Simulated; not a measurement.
# O8Se2Cu, r2SCAN: a self-consistent calculation at fixed positions

Program: an electronic-structure code (development build), plane waves with its own PAW datasets. The cell is a crystal's, with a point defect. It was generated, and needn't be a real material.

## Input

Lengths are in Å, energies in eV and positions fractional. Keys for the starting density, mixing and convergence are left out.

```yaml
crystal:
  lattice:
    - [2.785019, 4.13132, 0.001194]
    - [2.766542, -4.118981, -0.003338]
    - [0.002519, -0.003555, -6.468027]
  atoms:
    - { symbol: O, position: [0.737866, 0.780818, 0.762047] }
    - { symbol: O, position: [0.280209, 0.227345, 0.251124] }
    - { symbol: O, position: [0.748004, 0.704188, 0.269662] }
    - { symbol: O, position: [0.215286, 0.280031, 0.750552] }
    - { symbol: O, position: [0.242908, 0.754275, 0.978475] }
    - { symbol: O, position: [0.776546, 0.233826, 0.46776] }
    - { symbol: O, position: [0.730241, 0.262393, 0.024758] }
    - { symbol: O, position: [0.228644, 0.764459, 0.524516] }
    - { symbol: Se, position: [0.358863, 0.670493, 0.740571] }
    - { symbol: Se, position: [0.643006, 0.359039, 0.267567] }
    - { symbol: Cu, position: [0.002931, 0.99352, 0.50749] }
kpoints:
  mp_grid: { grid: [4, 4, 3], shift: [0.0, 0.5, 0.5] }
magnetization:
  spin_polarized: false
scf:
  occupations: { method: gaussian, width: 0.017 }
  lower_state_search: "off"
hamiltonian:
  pseudopotentials: { kind: paw }
  xc: r2scan
basis:
  ecutwfc: 500
```

## Result

- Free energy: -22117.3423 eV per cell, -2010.6675 eV per atom (its zero depends on the PAW datasets)
- Energy extrapolated to zero smearing: -22117.3412 eV per cell
- Valence electrons: 99
- k-points at the start of the run: 24
- Spin: not polarised

Electrons near each atom are the smooth valence density's integral over a sphere (radii in Å: O 0.95, Se 1.40, Cu 1.40). The spheres may overlap, only waves up to 11 Å⁻¹ are summed, and the values aren't ionic charges.

| Atom | Electrons |
|---|---|
| O 1 | 5.58 |
| O 2 | 5.68 |
| O 3 | 5.82 |
| O 4 | 5.56 |
| O 5 | 5.49 |
| O 6 | 5.76 |
| O 7 | 5.50 |
| O 8 | 5.75 |
| Se 9 | 16.84 |
| Se 10 | 17.85 |
| Cu 11 | 18.71 |

Long-wave Fourier components of the smooth valence density, as its integral over the cell times exp(-iG·r), in electrons:

| h k l | d, Å | Re | Im |
|---|---|---|---|
| 0 0 1 | 6.468 | -20.0 | 0.51 |
| 1 0 0 | 4.615 | 1.22 | -0.02 |
| 0 1 0 | 4.596 | 2.21 | 1.80 |
| 1 -1 0 | 4.125 | 8.11 | -2.41 |
| 1 0 1 | 3.757 | 5.27 | 1.97 |
| 1 0 -1 | 3.757 | -37.5 | -2.76 |
| 0 1 1 | 3.749 | -38.0 | 2.79 |
| 0 1 -1 | 3.744 | 7.42 | -3.69 |
| 1 -1 -1 | 3.480 | 12.3 | 1.35 |
| 1 -1 1 | 3.476 | -42.1 | -0.73 |
| 0 0 2 | 3.234 | -7.60 | 1.88 |
| 1 1 0 | 2.776 | 33.7 | -2.19 |
| 1 0 2 | 2.649 | 22.1 | -2.07 |
| 1 0 -2 | 2.648 | 31.2 | 1.24 |

This state isn't known to be the ground state.
